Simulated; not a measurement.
# Au2Si2Ce, PBE: a self-consistent calculation at fixed positions

Program: an electronic-structure code (development build), plane waves with its own PAW datasets. The cell is strained, with displaced atoms. It was generated, and needn't be a real material.

## Input

Lengths are in Å, energies in eV and positions fractional. Keys for the starting density, mixing and convergence are left out.

```yaml
crystal:
  lattice:
    - [0.074111, 4.586193, 0.034256]
    - [4.218802, 0.074111, 0.03669]
    - [2.103032, 2.289609, -5.118954]
  atoms:
    - { symbol: Au, position: [0.771209, 0.274083, 0.488415] }
    - { symbol: Au, position: [0.196403, 0.679554, 0.553838] }
    - { symbol: Si, position: [0.428837, 0.428295, 0.21183] }
    - { symbol: Si, position: [0.591961, 0.618588, 0.804968] }
    - { symbol: Ce, position: [0.940439, 0.024004, 0.987434] }
kpoints:
  mp_grid: { grid: [4, 5, 4], shift: [0.5, 0.5, 0.5] }
magnetization:
  spin_polarized: false
scf:
  occupations: { method: fermi_dirac }
  lower_state_search: "off"
hamiltonian:
  pseudopotentials: { kind: paw }
  xc: pbe
basis:
  ecutwfc: 420
```

## Result

- Free energy: -34147.8379 eV per cell, -6829.5676 eV per atom (its zero depends on the PAW datasets)
- Energy extrapolated to zero smearing: -34147.7233 eV per cell
- Valence electrons: 58
- k-points at the start of the run: 40
- Spin: not polarised

Electrons near each atom are the smooth valence density's integral over a sphere (radii in Å: Au 1.40, Si 1.40, Ce 1.40). The spheres may overlap, only waves up to 11 Å⁻¹ are summed, and the values aren't ionic charges.

| Atom | Electrons |
|---|---|
| Au 1 | 17.92 |
| Au 2 | 17.97 |
| Si 3 | 3.62 |
| Si 4 | 3.64 |
| Ce 5 | 9.33 |

Long-wave Fourier components of the smooth valence density, as the integral over the cell of the density times exp(-iG·r), in electrons:

| h k l | d, Å | Re | Im |
|---|---|---|---|
| 0 0 1 | 5.153 | -21.0 | 4.72 |
| 1 0 0 | 4.212 | 9.68 | 3.60 |
| 1 0 1 | 4.165 | 2.42 | 3.53 |
| 0 1 0 | 3.926 | -4.84 | -1.76 |
| 0 1 1 | 3.880 | 6.15 | 0.16 |
| 1 1 1 | 3.156 | -16.0 | -1.83 |
| 1 -1 0 | 3.053 | -17.5 | 3.59 |
| 1 0 -1 | 2.769 | -5.01 | -1.01 |
| 1 0 2 | 2.730 | 0.14 | 2.50 |
| 1 1 0 | 2.719 | 22.2 | 5.18 |
| 0 1 -1 | 2.686 | 13.6 | 1.93 |
| 1 1 2 | 2.665 | 24.2 | 0.92 |
| 0 1 2 | 2.642 | 6.29 | -0.34 |
| 1 -1 1 | 2.629 | 22.6 | -1.51 |

This state isn't known to be the ground state. Spin polarisation was switched off, and a magnetic state may lie much lower.
